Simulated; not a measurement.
# Cl8Li6Co, a composed functional: a self-consistent calculation at fixed positions

Program: an electronic-structure code (development build), plane waves with its own PAW datasets. The cell is a slab in vacuum. It was generated, and needn't be a real material.

## Input

Lengths are in Å, energies in eV and positions fractional. Keys for the starting density, mixing and convergence are left out.

```yaml
crystal:
  lattice:
    - [7.298258, 0.0, 0.0]
    - [-3.352195, 6.46905, 0.0]
    - [0.0, 0.0, 14.190972]
  atoms:
    - { symbol: Cl, position: [0.911127, 0.16404, 0.16138], spin: 0.0 }
    - { symbol: Cl, position: [0.315219, 0.111023, 0.149578], spin: 0.0 }
    - { symbol: Cl, position: [0.584586, 0.509549, 0.355717], spin: 0.0 }
    - { symbol: Cl, position: [0.01124, 0.481299, 0.384758], spin: 0.0 }
    - { symbol: Cl, position: [0.545845, 0.985831, 0.35681], spin: 0.0 }
    - { symbol: Cl, position: [0.899114, 0.647075, 0.158912], spin: 0.0 }
    - { symbol: Cl, position: [0.355773, 0.640002, 0.130536], spin: 0.0 }
    - { symbol: Cl, position: [0.022864, 0.005071, 0.342528], spin: 0.0 }
    - { symbol: Li, position: [0.576788, 0.466223, 0.039374], spin: 0.0 }
    - { symbol: Li, position: [0.690377, 0.86788, 0.248174], spin: 0.0 }
    - { symbol: Li, position: [0.263992, 0.829766, 0.244959], spin: 0.0 }
    - { symbol: Li, position: [0.036227, 0.437856, 0.059758], spin: 0.0 }
    - { symbol: Li, position: [0.529029, 0.972602, 0.057702], spin: 0.0 }
    - { symbol: Li, position: [0.186137, 0.313123, 0.26848], spin: 0.0 }
    - { symbol: Co, position: [0.014289, 0.962473, 0.051614], spin: 3.0 }
kpoints:
  mp_grid: { grid: [3, 3, 1], shift: [0.5, 0.0, 0.0] }
magnetization:
  spin_polarized: true
scf:
  occupations: { method: fermi_dirac }
hamiltonian:
  pseudopotentials: { kind: paw }
  xc:
    exchange: { pbe: { weight: 1.0, kappa: 1.182, mu: 0.2609 } }
    correlation: { pbe: { weight: 1.0, beta: 0.0638 } }
basis:
  ecutwfc: 420
```

## Result

- Free energy: -15129.7891 eV per cell, -1008.6526 eV per atom (its zero depends on the PAW datasets)
- Energy extrapolated to zero smearing: -15129.6365 eV per cell
- Valence electrons: 91
- k-points at the start of the run: 5
- Spin: collinear
- Total spin moment of the cell: about 1.6 μB

Electrons near each atom are the smooth valence density's integral over a sphere (radii in Å: Cl 1.28, Li 1.40, Co 1.39). The spheres may overlap, only waves up to 11 Å⁻¹ are summed, and the values aren't ionic charges. The spin moments are the program's own, from other spheres that don't overlap.

| Atom | Electrons | Spin moment, μB |
|---|---|---|
| Cl 1 | 6.28 | 0.04 |
| Cl 2 | 6.25 | 0.04 |
| Cl 3 | 6.01 | -0.41 |
| Cl 4 | 6.00 | -0.42 |
| Cl 5 | 6.14 | -0.14 |
| Cl 6 | 6.19 | 0.05 |
| Cl 7 | 6.27 | 0.01 |
| Cl 8 | 6.17 | -0.08 |
| Li 9 | 2.24 | 0.01 |
| Li 10 | 2.80 | 0.00 |
| Li 11 | 2.72 | 0.00 |
| Li 12 | 2.69 | 0.00 |
| Li 13 | 2.44 | 0.01 |
| Li 14 | 2.74 | 0.00 |
| Co 15 | 16.02 | 1.99 |

Long-wave Fourier components of the smooth valence density, as its integral over the cell times exp(-iG·r), in electrons:

| h k l | d, Å | Re | Im |
|---|---|---|---|
| 0 0 1 | 14.191 | 21.7 | -59.8 |
| 0 0 2 | 7.096 | -1.34 | -13.3 |
| 1 0 0 | 6.480 | 18.4 | -2.81 |
| 0 1 0 | 6.469 | 15.5 | 4.86 |
| 1 -1 0 | 6.231 | 13.1 | -1.30 |
| 1 0 1 | 5.894 | 11.0 | -13.3 |
| 1 0 -1 | 5.894 | 15.0 | 3.14 |
| 0 1 1 | 5.886 | 15.7 | -3.93 |
| 0 1 -1 | 5.886 | 10.8 | 11.4 |
| 1 -1 1 | 5.705 | 14.0 | -9.18 |
| 1 -1 -1 | 5.705 | 11.6 | 1.30 |
| 1 0 2 | 4.785 | 1.69 | -9.49 |
| 1 0 -2 | 4.785 | 14.8 | 10.0 |
| 0 1 2 | 4.780 | 7.15 | -6.76 |

This state isn't known to be the ground state.
